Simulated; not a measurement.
# PbVO3, RPBE: a self-consistent calculation at fixed positions

Program: an electronic-structure code (development build), plane waves with its own PAW datasets. The cell is strained, with displaced atoms. It was generated, and needn't be a real material.

## Input

Lengths are in Å, energies in eV and positions fractional. Keys for the starting density, mixing and convergence are left out.

```yaml
crystal:
  lattice:
    - [3.87989, 0.015875, -0.014707]
    - [0.015875, 3.850079, -0.013164]
    - [-0.01798, -0.016095, 4.679469]
  atoms:
    - { symbol: Pb, position: [0.994643, 0.058765, 0.947823] }
    - { symbol: V, position: [0.449355, 0.518225, 0.557885] }
    - { symbol: O, position: [0.544607, 0.516933, 0.196588] }
    - { symbol: O, position: [0.513893, 0.018905, 0.702561] }
    - { symbol: O, position: [0.95034, 0.483479, 0.682584] }
kpoints:
  mp_grid: { grid: [5, 5, 4], shift: [0.5, 0.0, 0.5] }
magnetization:
  spin_polarized: false
scf:
  occupations: { method: fermi_dirac }
  lower_state_search: "off"
hamiltonian:
  pseudopotentials: { kind: paw }
  xc: rpbe
basis:
  ecutwfc: 420
```

## Result

- Free energy: -16546.5673 eV per cell, -3309.3135 eV per atom (its zero depends on the PAW datasets)
- Energy extrapolated to zero smearing: -16546.5108 eV per cell
- Valence electrons: 45
- k-points at the start of the run: 50
- Spin: not polarised

Electrons near each atom are the smooth valence density's integral over a sphere (radii in Å: Pb 1.40, V 1.40, O 0.95). The spheres may overlap, only waves up to 11 Å⁻¹ are summed, and the values aren't ionic charges.

| Atom | Electrons |
|---|---|
| Pb 1 | 12.15 |
| V 2 | 12.94 |
| O 3 | 5.62 |
| O 4 | 5.71 |
| O 5 | 5.74 |

Long-wave Fourier components of the smooth valence density, as the integral over the cell of the density times exp(-iG·r), in electrons:

| h k l | d, Å | Re | Im |
|---|---|---|---|
| 0 0 1 | 4.679 | -1.88 | 11.9 |
| 1 0 0 | 3.880 | -4.87 | 0.75 |
| 0 1 0 | 3.850 | -5.81 | -2.80 |
| 1 0 -1 | 2.998 | 12.2 | -0.97 |
| 0 1 -1 | 2.983 | 11.4 | -6.54 |
| 1 0 1 | 2.976 | 12.9 | 5.55 |
| 0 1 1 | 2.963 | 15.1 | 0.81 |
| 1 1 0 | 2.744 | 9.80 | -3.12 |
| 1 -1 0 | 2.722 | 8.92 | 4.05 |
| 1 1 -1 | 2.378 | 2.99 | 2.72 |
| 1 1 1 | 2.357 | 1.84 | -8.87 |
| 1 -1 -1 | 2.353 | 4.38 | 6.00 |
| 1 -1 1 | 2.352 | 1.41 | -6.96 |
| 0 0 2 | 2.340 | 1.17 | -8.29 |

This state isn't known to be the ground state.
